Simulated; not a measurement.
# O2Na5SSc, r2SCAN: a self-consistent calculation at fixed positions

Program: an electronic-structure code (development build), plane waves with its own PAW datasets. The cell is a known structure type with other elements put in, then strained and with its atoms displaced. It was generated, and needn't be a real material.

## Input

Lengths are in Å, energies in eV and positions fractional. Keys for the starting density, mixing and convergence are left out.

```yaml
crystal:
  lattice:
    - [4.699019, -0.101803, 0.116834]
    - [-0.101803, 4.783512, -0.148788]
    - [0.207598, -0.264376, 8.241828]
  atoms:
    - { symbol: O, position: [0.000387, 0.003737, 0.217904] }
    - { symbol: O, position: [0.990235, 0.991929, 0.780098] }
    - { symbol: Na, position: [0.993952, 0.496065, 0.257218] }
    - { symbol: Na, position: [0.509654, 0.014885, 0.257789] }
    - { symbol: Na, position: [0.998319, 0.498317, 0.748585] }
    - { symbol: Na, position: [0.494952, 0.999488, 0.742196] }
    - { symbol: S, position: [0.495915, 0.49737, 0.508536] }
    - { symbol: Na, position: [0.0037, 0.99275, 0.502351] }
    - { symbol: Sc, position: [0.999045, 0.997307, 0.998973] }
kpoints:
  mp_grid: { grid: [4, 4, 3], shift: [0.0, 0.0, 0.0] }
magnetization:
  spin_polarized: false
scf:
  occupations: { method: fermi_dirac, width: 0.0347 }
  lower_state_search: "off"
hamiltonian:
  pseudopotentials: { kind: paw }
  xc: r2scan
basis:
  ecutwfc: 500
```

## Result

- Free energy: -11633.5884 eV per cell, -1292.6209 eV per atom (its zero depends on the PAW datasets)
- Energy extrapolated to zero smearing: -11633.5844 eV per cell
- Valence electrons: 74
- k-points at the start of the run: 26
- Spin: not polarised

Electrons near each atom are the smooth valence density's integral over a sphere (radii in Å: O 0.95, Na 1.40, S 1.32, Sc 1.40). The spheres may overlap, only waves up to 11 Å⁻¹ are summed, and the values aren't ionic charges.

| Atom | Electrons |
|---|---|
| O 1 | 5.76 |
| O 2 | 5.76 |
| Na 3 | 8.30 |
| Na 4 | 8.33 |
| Na 5 | 8.32 |
| Na 6 | 8.34 |
| S 7 | 5.23 |
| Na 8 | 8.33 |
| Sc 9 | 10.53 |

Long-wave Fourier components of the smooth valence density, as its integral over the cell times exp(-iG·r), in electrons:

| h k l | d, Å | Re | Im |
|---|---|---|---|
| 0 0 1 | 8.223 | -3.03 | 0.52 |
| 0 1 0 | 4.773 | 22.6 | -0.41 |
| 1 0 0 | 4.692 | 22.6 | 0.68 |
| 0 1 -1 | 4.243 | 7.70 | -0.04 |
| 1 0 1 | 4.162 | 7.53 | 0.30 |
| 0 0 2 | 4.111 | -20.2 | -0.15 |
| 0 1 1 | 4.022 | 4.86 | -0.10 |
| 1 0 -1 | 3.993 | 6.10 | 0.40 |
| 1 -1 0 | 3.416 | -0.72 | -0.89 |
| 1 1 0 | 3.280 | -0.98 | 1.11 |
| 1 -1 1 | 3.247 | -0.40 | 0.74 |
| 0 1 -2 | 3.214 | 1.53 | 1.51 |
| 1 0 2 | 3.168 | 1.23 | -0.41 |
| 1 -1 -1 | 3.070 | -0.18 | 0.13 |

This state isn't known to be the ground state.
